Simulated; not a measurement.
# Ge2Te2Zr2, PBEsol with spin-orbit coupling: a self-consistent calculation at fixed positions

Program: an electronic-structure code (development build), plane waves with its own PAW datasets. The cell is strained, with displaced atoms. It was generated, and needn't be a real material.

## Input

Lengths are in Å, energies in eV and positions fractional. Keys for the starting density, mixing and convergence are left out.

```yaml
crystal:
  lattice:
    - [3.849473, -0.022484, -0.008143]
    - [-0.022484, 3.914265, 0.008344]
    - [-0.018113, 0.01856, 8.704808]
  atoms:
    - { symbol: Ge, position: [0.058223, 0.011125, 0.027374] }
    - { symbol: Ge, position: [0.544581, 0.557522, 0.017547] }
    - { symbol: Te, position: [0.99367, 0.557314, 0.637404] }
    - { symbol: Te, position: [0.455397, 0.991306, 0.367853] }
    - { symbol: Zr, position: [0.007198, 0.532444, 0.246384] }
    - { symbol: Zr, position: [0.521299, 0.982396, 0.769386] }
kpoints:
  mp_grid: { grid: [5, 5, 2], shift: [0.5, 0.0, 0.0] }
magnetization:
  noncollinear: true
  spin_orbit: true
scf:
  occupations: { method: fermi_dirac }
hamiltonian:
  pseudopotentials: { kind: paw_fr }
  xc: pbesol
basis:
  ecutwfc: 420
```

## Result

- Free energy: -30578.7304 eV per cell, -5096.4551 eV per atom (its zero depends on the PAW datasets)
- Energy extrapolated to zero smearing: -30578.7026 eV per cell
- Valence electrons: 84
- k-points at the start of the run: 26
- Spin: spinor wavefunctions, with every site's spin moment under 0.01 μB

Electrons near each atom are the smooth valence density's integral over a sphere (radii in Å: Ge 1.40, Te 1.40, Zr 1.40). The spheres may overlap, only waves up to 11 Å⁻¹ are summed, and the values aren't ionic charges.

| Atom | Electrons |
|---|---|
| Ge 1 | 13.11 |
| Ge 2 | 13.12 |
| Te 3 | 14.24 |
| Te 4 | 14.27 |
| Zr 5 | 10.19 |
| Zr 6 | 10.04 |

Long-wave Fourier components of the smooth valence density, as its integral over the cell times exp(-iG·r), in electrons:

| h k l | d, Å | Re | Im |
|---|---|---|---|
| 0 0 1 | 8.705 | 8.19 | -3.49 |
| 0 0 2 | 4.352 | 2.79 | -4.67 |
| 0 1 0 | 3.914 | 1.47 | 10.3 |
| 1 0 0 | 3.849 | 0.24 | -2.91 |
| 0 1 1 | 3.575 | -1.00 | -2.15 |
| 0 1 -1 | 3.564 | 2.06 | 2.71 |
| 1 0 -1 | 3.526 | 3.06 | -0.26 |
| 1 0 1 | 3.515 | -5.12 | 2.29 |
| 0 1 2 | 2.916 | 3.98 | 18.3 |
| 0 1 -2 | 2.904 | -2.22 | -17.7 |
| 0 0 3 | 2.902 | 29.6 | -8.07 |
| 1 0 -2 | 2.889 | -3.59 | 19.4 |
| 1 0 2 | 2.877 | 0.74 | -21.2 |
| 1 -1 0 | 2.760 | -8.86 | -6.79 |

This state isn't known to be the ground state.
